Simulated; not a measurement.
# Ru2YbAl2, RPBE: a self-consistent calculation at fixed positions

Program: an electronic-structure code (development build), plane waves with its own PAW datasets. The cell is a known structure type with other elements put in, at an estimated volume. It was generated, and needn't be a real material.

## Input

Lengths are in Å, energies in eV and positions fractional. Keys for the starting density, mixing and convergence are left out.

```yaml
crystal:
  lattice:
    - [0.0, 4.067382, 0.0]
    - [4.067382, 0.0, 0.0]
    - [2.033691, 2.033691, -4.656086]
  atoms:
    - { symbol: Ru, position: [0.75, 0.25, 0.5] }
    - { symbol: Ru, position: [0.25, 0.75, 0.5] }
    - { symbol: Yb, position: [0.0, 0.0, 0.0] }
    - { symbol: Al, position: [0.375, 0.375, 0.25] }
    - { symbol: Al, position: [0.625, 0.625, 0.75] }
kpoints:
  mp_grid: { grid: [5, 5, 4], shift: [0.5, 0.5, 0.5] }
magnetization:
  spin_polarized: false
scf:
  occupations: { method: methfessel_paxton, width: 0.0797 }
  lower_state_search: "off"
hamiltonian:
  pseudopotentials: { kind: paw }
  xc: rpbe
basis:
  ecutwfc: 420
```

## Result

- Free energy: -26660.0543 eV per cell, -5332.0109 eV per atom (its zero depends on the PAW datasets)
- Energy extrapolated to zero smearing: -26660.0539 eV per cell
- Valence electrons: 62
- k-points at the start of the run: 30
- Spin: not polarised

Electrons near each atom are the smooth valence density's integral over a sphere (radii in Å: Ru 1.40, Yb 1.40, Al 1.40). The spheres may overlap, only waves up to 11 Å⁻¹ are summed, and the values aren't ionic charges.

| Atom | Electrons |
|---|---|
| Ru 1 | 15.59 |
| Ru 2 | 15.59 |
| Yb 3 | 22.13 |
| Al 4 | 3.14 |
| Al 5 | 3.14 |

Long-wave Fourier components of the smooth valence density, as its integral over the cell times exp(-iG·r), in electrons:

| h k l | d, Å | Re | Im |
|---|---|---|---|
| 0 0 1 | 4.656 | -5.83 | 0.00 |
| 0 1 0 | 3.727 | 16.9 | 0.00 |
| 0 1 1 | 3.727 | 16.9 | 0.00 |
| 1 0 0 | 3.727 | 16.9 | 0.00 |
| 1 0 1 | 3.727 | 16.9 | 0.00 |
| 1 1 1 | 2.876 | -1.73 | 0.00 |
| 1 -1 0 | 2.876 | -1.73 | 0.00 |
| 0 1 2 | 2.468 | 14.6 | 0.00 |
| 0 1 -1 | 2.468 | 14.6 | 0.00 |
| 1 0 2 | 2.468 | 14.6 | 0.00 |
| 1 0 -1 | 2.468 | 14.6 | 0.00 |
| 1 1 0 | 2.447 | 29.8 | 0.00 |
| 1 1 2 | 2.447 | 29.8 | 0.00 |
| 1 -1 1 | 2.447 | 29.8 | 0.00 |

This state isn't known to be the ground state.
